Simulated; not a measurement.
# Ag5Sr2LaS6, a composed functional: a self-consistent calculation at fixed positions

Program: an electronic-structure code (development build), plane waves with its own PAW datasets. The cell is a known structure type with other elements put in, then strained and with its atoms displaced. It was generated, and needn't be a real material.

## Input

Lengths are in Å, energies in eV and positions fractional. Keys for the starting density, mixing and convergence are left out.

```yaml
crystal:
  lattice:
    - [0.033466, 4.179656, 0.011595]
    - [6.957887, -2.034794, -0.079406]
    - [1.061214, -0.023195, -11.40839]
  atoms:
    - { symbol: Ag, position: [0.021012, 0.042843, 0.748616] }
    - { symbol: Ag, position: [0.945626, 0.970434, 0.266128] }
    - { symbol: Ag, position: [0.027915, 0.989044, 0.007318] }
    - { symbol: Sr, position: [0.252489, 0.491235, 0.30151] }
    - { symbol: Sr, position: [0.763815, 0.50968, 0.700981] }
    - { symbol: La, position: [0.495804, 0.976916, 0.505838] }
    - { symbol: S, position: [0.15075, 0.308133, 0.896536] }
    - { symbol: S, position: [0.845871, 0.680716, 0.102476] }
    - { symbol: S, position: [0.148384, 0.269856, 0.541858] }
    - { symbol: S, position: [0.876445, 0.734237, 0.454] }
    - { symbol: Ag, position: [0.345876, 0.702712, 0.967909] }
    - { symbol: Ag, position: [0.690129, 0.315943, 0.025196] }
    - { symbol: S, position: [0.387467, 0.812791, 0.744362] }
    - { symbol: S, position: [0.60335, 0.175103, 0.264004] }
kpoints:
  mp_grid: { grid: [5, 3, 2], shift: [0.0, 0.5, 0.5] }
magnetization:
  spin_polarized: false
scf:
  occupations: { method: fermi_dirac }
  lower_state_search: "off"
hamiltonian:
  pseudopotentials: { kind: paw }
  xc: { exchange: { rpbe: 0.73, b88: 0.27 }, correlation: lda }
total_charge: 1
basis:
  ecutwfc: 420
```

## Result

- Free energy: -57350.5623 eV per cell, -4096.4687 eV per atom (its zero depends on the PAW datasets)
- Energy extrapolated to zero smearing: -57350.4653 eV per cell
- Valence electrons: 161
- k-points at the start of the run: 15
- Spin: not polarised

Electrons near each atom are the smooth valence density's integral over a sphere (radii in Å: Ag 1.40, Sr 1.40, La 1.40, S 1.32). The spheres may overlap, only waves up to 11 Å⁻¹ are summed, and the values aren't ionic charges.

| Atom | Electrons |
|---|---|
| Ag 1 | 17.99 |
| Ag 2 | 18.09 |
| Ag 3 | 18.15 |
| Sr 4 | 7.95 |
| Sr 5 | 7.95 |
| La 6 | 8.20 |
| S 7 | 5.37 |
| S 8 | 5.40 |
| S 9 | 5.35 |
| S 10 | 5.45 |
| Ag 11 | 17.99 |
| Ag 12 | 17.97 |
| S 13 | 5.40 |
| S 14 | 5.41 |

Long-wave Fourier components of the smooth valence density, as its integral over the cell times exp(-iG·r), in electrons:

| h k l | d, Å | Re | Im |
|---|---|---|---|
| 0 0 1 | 11.396 | 34.1 | 0.35 |
| 0 1 0 | 6.937 | 30.6 | 1.80 |
| 0 1 1 | 6.217 | -1.88 | -0.39 |
| 0 0 2 | 5.698 | 11.9 | 3.24 |
| 0 1 -1 | 5.671 | -2.11 | 1.33 |
| 0 1 2 | 4.644 | -19.2 | 4.67 |
| 0 1 -2 | 4.196 | -6.59 | 1.66 |
| 1 0 0 | 4.020 | 27.7 | 1.31 |
| 1 -1 0 | 3.984 | 20.9 | 2.14 |
| 1 0 1 | 3.820 | 13.9 | -1.13 |
| 1 -1 -1 | 3.802 | -1.05 | -1.95 |
| 0 0 3 | 3.799 | 41.5 | -1.00 |
| 1 0 -1 | 3.762 | -6.14 | -0.50 |
| 1 -1 1 | 3.720 | -3.80 | -4.51 |

This state isn't known to be the ground state.
